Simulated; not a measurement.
# Cd2Ge2Li4S8, LDA: a self-consistent calculation at fixed positions

Program: an electronic-structure code (development build), plane waves with its own PAW datasets. The cell is a known structure type with other elements put in, at an estimated volume, with no exact symmetry. It was generated, and needn't be a real material.

## Input

Lengths are in Å, energies in eV and positions fractional. Keys for the starting density, mixing and convergence are left out.

```yaml
crystal:
  lattice:
    - [8.05811597, 0.18678821, 0.078962]
    - [0.16536008, 7.20664828, 0.10906119]
    - [0.06499515, 0.10140231, 6.11847707]
  atoms:
    - { symbol: Cd, position: [0.97099, 0.851324, 0.369584] }
    - { symbol: Cd, position: [0.505792, 0.135403, 0.870952] }
    - { symbol: Ge, position: [0.492749, 0.859573, 0.362989] }
    - { symbol: Ge, position: [0.006285, 0.164959, 0.877757] }
    - { symbol: Li, position: [0.763909, 0.661194, 0.884724] }
    - { symbol: Li, position: [0.765625, 0.326723, 0.362228] }
    - { symbol: Li, position: [0.235116, 0.685683, 0.879411] }
    - { symbol: Li, position: [0.2668, 0.331118, 0.400153] }
    - { symbol: S, position: [0.998183, 0.853672, 0.780832] }
    - { symbol: S, position: [0.503593, 0.155956, 0.292268] }
    - { symbol: S, position: [0.733727, 0.670115, 0.256783] }
    - { symbol: S, position: [0.75719, 0.319432, 0.748683] }
    - { symbol: S, position: [0.2727, 0.69234, 0.25536] }
    - { symbol: S, position: [0.225983, 0.344976, 0.747154] }
    - { symbol: S, position: [0.49294, 0.819104, 0.729513] }
    - { symbol: S, position: [0.008009, 0.204322, 0.212485] }
kpoints:
  mp_grid: { grid: [3, 3, 3], shift: [0.0, 0.5, 0.0] }
magnetization:
  spin_polarized: false
scf:
  occupations: { method: gaussian, width: 0.0281 }
  lower_state_search: "off"
hamiltonian:
  pseudopotentials: { kind: paw }
  xc: lda
basis:
  ecutwfc: 420
```

## Result

- Free energy: -32442.0683 eV per cell, -2027.6293 eV per atom (its zero depends on the PAW datasets)
- Energy extrapolated to zero smearing: -32442.0683 eV per cell
- Valence electrons: 128
- k-points at the start of the run: 14
- Spin: not polarised

Electrons near each atom are the smooth valence density's integral over a sphere (radii in Å: Cd 1.40, Ge 1.40, Li 1.40, S 1.32). The spheres may overlap, only waves up to 11 Å⁻¹ are summed, and the values aren't ionic charges.

| Atom | Electrons |
|---|---|
| Cd 1 | 18.70 |
| Cd 2 | 18.73 |
| Ge 3 | 13.20 |
| Ge 4 | 13.23 |
| Li 5 | 2.81 |
| Li 6 | 2.91 |
| Li 7 | 2.94 |
| Li 8 | 3.00 |
| S 9 | 5.31 |
| S 10 | 5.38 |
| S 11 | 5.29 |
| S 12 | 5.27 |
| S 13 | 5.25 |
| S 14 | 5.27 |
| S 15 | 5.34 |
| S 16 | 5.45 |

Long-wave Fourier components of the smooth valence density, as the integral over the cell of the density times exp(-iG·r), in electrons:

| h k l | d, Å | Re | Im |
|---|---|---|---|
| 1 0 0 | 8.050 | -0.10 | 2.70 |
| 0 1 0 | 7.198 | 33.1 | -0.18 |
| 0 0 1 | 6.115 | 0.67 | -0.61 |
| 1 1 0 | 5.492 | -4.56 | 5.86 |
| 1 -1 0 | 5.248 | -2.25 | -3.08 |
| 1 0 1 | 4.916 | -0.67 | -6.46 |
| 1 0 -1 | 4.825 | -4.98 | 3.92 |
| 0 1 1 | 4.734 | 28.1 | -25.4 |
| 0 1 -1 | 4.591 | -27.0 | -24.2 |
| 1 1 1 | 4.163 | -1.83 | -6.07 |
| 2 0 0 | 4.025 | 43.8 | 4.82 |
| 1 1 -1 | 4.013 | -1.91 | -0.59 |
| 1 -1 -1 | 4.003 | -4.94 | 6.65 |
| 1 -1 1 | 3.963 | -5.32 | -5.14 |

This state isn't known to be the ground state.
